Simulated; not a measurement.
# Be3Te3H2Y2C, a composed functional: a self-consistent calculation at fixed positions

Program: an electronic-structure code (development build), plane waves with its own PAW datasets. The cell is a stack of two films. It was generated, and needn't be a real material.

## Input

Lengths are in Å, energies in eV and positions fractional. Keys for the starting density, mixing and convergence are left out.

```yaml
crystal:
  lattice:
    - [3.777838, 0.024378, 0.043223]
    - [1.867806, -3.271684, 0.007874]
    - [0.18797, 0.068982, 16.364447]
  atoms:
    - { symbol: Be, position: [0.276653, 0.937132, 0.074184] }
    - { symbol: Be, position: [0.53304, 0.323428, 0.298718] }
    - { symbol: Be, position: [0.924366, 0.552615, 0.493809] }
    - { symbol: Te, position: [0.589808, 0.248159, 0.135888] }
    - { symbol: Te, position: [0.833569, 0.686151, 0.335203] }
    - { symbol: Te, position: [0.171436, 0.928386, 0.542672] }
    - { symbol: H, position: [0.265669, 0.488576, 0.82576] }
    - { symbol: H, position: [0.587174, 0.835346, 0.722357] }
    - { symbol: "Y", position: [0.245234, 0.476414, 0.689241] }
    - { symbol: "Y", position: [0.575039, 0.81937, 0.86378] }
    - { symbol: C, position: [0.918364, 0.086115, 0.942164] }
kpoints:
  mp_grid: { grid: [6, 6, 2], shift: [0.5, 0.5, 0.5] }
magnetization:
  spin_polarized: false
scf:
  occupations: { method: fermi_dirac, width: 0.0206 }
  lower_state_search: "off"
hamiltonian:
  pseudopotentials: { kind: paw }
  xc: { exchange: r2scan, correlation: pbe }
total_charge: 1
basis:
  ecutwfc: 500
```

## Result

- Free energy: -29274.8368 eV per cell, -2661.3488 eV per atom (its zero depends on the PAW datasets)
- Energy extrapolated to zero smearing: -29274.8335 eV per cell
- Valence electrons: 81
- k-points at the start of the run: 36
- Spin: not polarised

Electrons near each atom are the smooth valence density's integral over a sphere (radii in Å: Be 1.31, Te 1.40, H 0.66, Y 1.40, C 1.06). The spheres may overlap, only waves up to 11 Å⁻¹ are summed, and the values aren't ionic charges.

| Atom | Electrons |
|---|---|
| Be 1 | 1.72 |
| Be 2 | 2.21 |
| Be 3 | 2.08 |
| Te 4 | 14.19 |
| Te 5 | 14.35 |
| Te 6 | 14.42 |
| H 7 | 0.69 |
| H 8 | 0.69 |
| Y 9 | 8.80 |
| Y 10 | 8.83 |
| C 11 | 3.28 |

Long-wave Fourier components of the smooth valence density, as its integral over the cell times exp(-iG·r), in electrons:

| h k l | d, Å | Re | Im |
|---|---|---|---|
| 0 0 1 | 16.361 | -6.52 | -2.75 |
| 0 0 2 | 8.180 | -2.14 | -3.47 |
| 0 0 3 | 5.454 | -5.38 | 4.35 |
| 0 0 4 | 4.090 | -16.7 | -10.9 |
| 1 0 0 | 3.292 | -2.24 | 2.78 |
| 0 1 0 | 3.284 | 3.57 | 7.18 |
| 0 0 5 | 3.272 | -21.5 | 23.0 |
| 1 1 0 | 3.256 | -0.31 | 6.19 |
| 1 0 1 | 3.243 | 2.41 | 11.6 |
| 0 1 -1 | 3.224 | 4.19 | -15.9 |
| 0 1 1 | 3.214 | -4.71 | -10.1 |
| 1 0 -1 | 3.213 | -31.1 | 10.7 |
| 1 1 1 | 3.203 | 7.50 | 8.40 |
| 1 1 -1 | 3.184 | -5.24 | 3.80 |

This state isn't known to be the ground state.
